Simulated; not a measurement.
# N2Pr2Cr6, PBE: a self-consistent calculation at fixed positions

Program: an electronic-structure code (development build), plane waves with its own PAW datasets. The cell is a known structure type with other elements put in, at an estimated volume. It was generated, and needn't be a real material.

## Input

Lengths are in Å, energies in eV and positions fractional. Keys for the starting density, mixing and convergence are left out.

```yaml
crystal:
  lattice:
    - [0.0, 5.66881882, 0.0]
    - [5.66881882, 0.0, 0.0]
    - [2.83440941, 2.83440941, -4.2653626]
  atoms:
    - { symbol: "N", position: [0.0, 0.0, 0.0] }
    - { symbol: "N", position: [0.5, 0.5, 0.0] }
    - { symbol: Pr, position: [0.75, 0.25, 0.5], spin: 2.0 }
    - { symbol: Pr, position: [0.25, 0.75, 0.5], spin: 2.0 }
    - { symbol: Cr, position: [0.685, 0.185, 0.0], spin: 3.0 }
    - { symbol: Cr, position: [0.185, 0.315, 0.0], spin: 3.0 }
    - { symbol: Cr, position: [0.315, 0.815, 0.0], spin: 3.0 }
    - { symbol: Cr, position: [0.815, 0.685, 0.0], spin: 3.0 }
    - { symbol: Cr, position: [0.25, 0.25, 0.5], spin: 3.0 }
    - { symbol: Cr, position: [0.75, 0.75, 0.5], spin: 3.0 }
kpoints:
  mp_grid: { grid: [4, 4, 4], shift: [0.0, 0.0, 0.5] }
magnetization:
  spin_polarized: true
scf:
  occupations: { method: fermi_dirac, width: 0.1463 }
hamiltonian:
  pseudopotentials: { kind: paw }
  xc: pbe
basis:
  ecutwfc: 420
```

## Result

- Free energy: -34902.1253 eV per cell, -3490.2125 eV per atom (its zero depends on the PAW datasets)
- Energy extrapolated to zero smearing: -34901.4593 eV per cell
- Valence electrons: 120
- k-points at the start of the run: 32 (the crystal's symmetry wasn't imposed)
- Spin: collinear
- Total spin moment of the cell: about 2.2 μB

Electrons near each atom are the smooth valence density's integral over a sphere (radii in Å: N 1.02, Pr 1.40, Cr 1.40). The spheres may overlap, only waves up to 11 Å⁻¹ are summed, and the values aren't ionic charges. The spin moments are the program's own, from other spheres that don't overlap.

| Atom | Electrons | Spin moment, μB |
|---|---|---|
| N 1 | 4.91 | -0.06 |
| N 2 | 4.91 | -0.06 |
| Pr 3 | 11.00 | -1.17 |
| Pr 4 | 11.00 | -1.17 |
| Cr 5 | 13.72 | 0.33 |
| Cr 6 | 13.72 | 0.34 |
| Cr 7 | 13.72 | 0.33 |
| Cr 8 | 13.72 | 0.34 |
| Cr 9 | 13.52 | 1.44 |
| Cr 10 | 13.52 | 1.44 |

Long-wave Fourier components of the smooth valence density, as its integral over the cell times exp(-iG·r), in electrons:

| h k l | d, Å | Re | Im |
|---|---|---|---|
| 0 0 1 | 4.265 | 13.9 | 0.00 |
| 1 1 1 | 4.008 | 6.99 | 0.00 |
| 1 -1 0 | 4.008 | 6.98 | 0.00 |
| 1 1 0 | 2.921 | -7.08 | 0.00 |
| 1 1 2 | 2.921 | -7.08 | 0.00 |
| 1 -1 1 | 2.921 | -7.07 | 0.00 |
| 1 -1 -1 | 2.921 | -7.07 | 0.00 |
| 0 2 1 | 2.834 | 9.89 | 0.00 |
| 2 0 1 | 2.834 | 9.89 | 0.00 |
| 1 2 1 | 2.430 | 21.4 | 0.00 |
| 1 2 2 | 2.430 | 21.4 | 0.00 |
| 1 -2 0 | 2.430 | -21.4 | 0.00 |
| 1 -2 -1 | 2.430 | -21.4 | 0.00 |
| 2 1 1 | 2.430 | -21.4 | 0.00 |

This state isn't known to be the ground state. An open f shell has many self-consistent states, and a run often ends in a higher one.
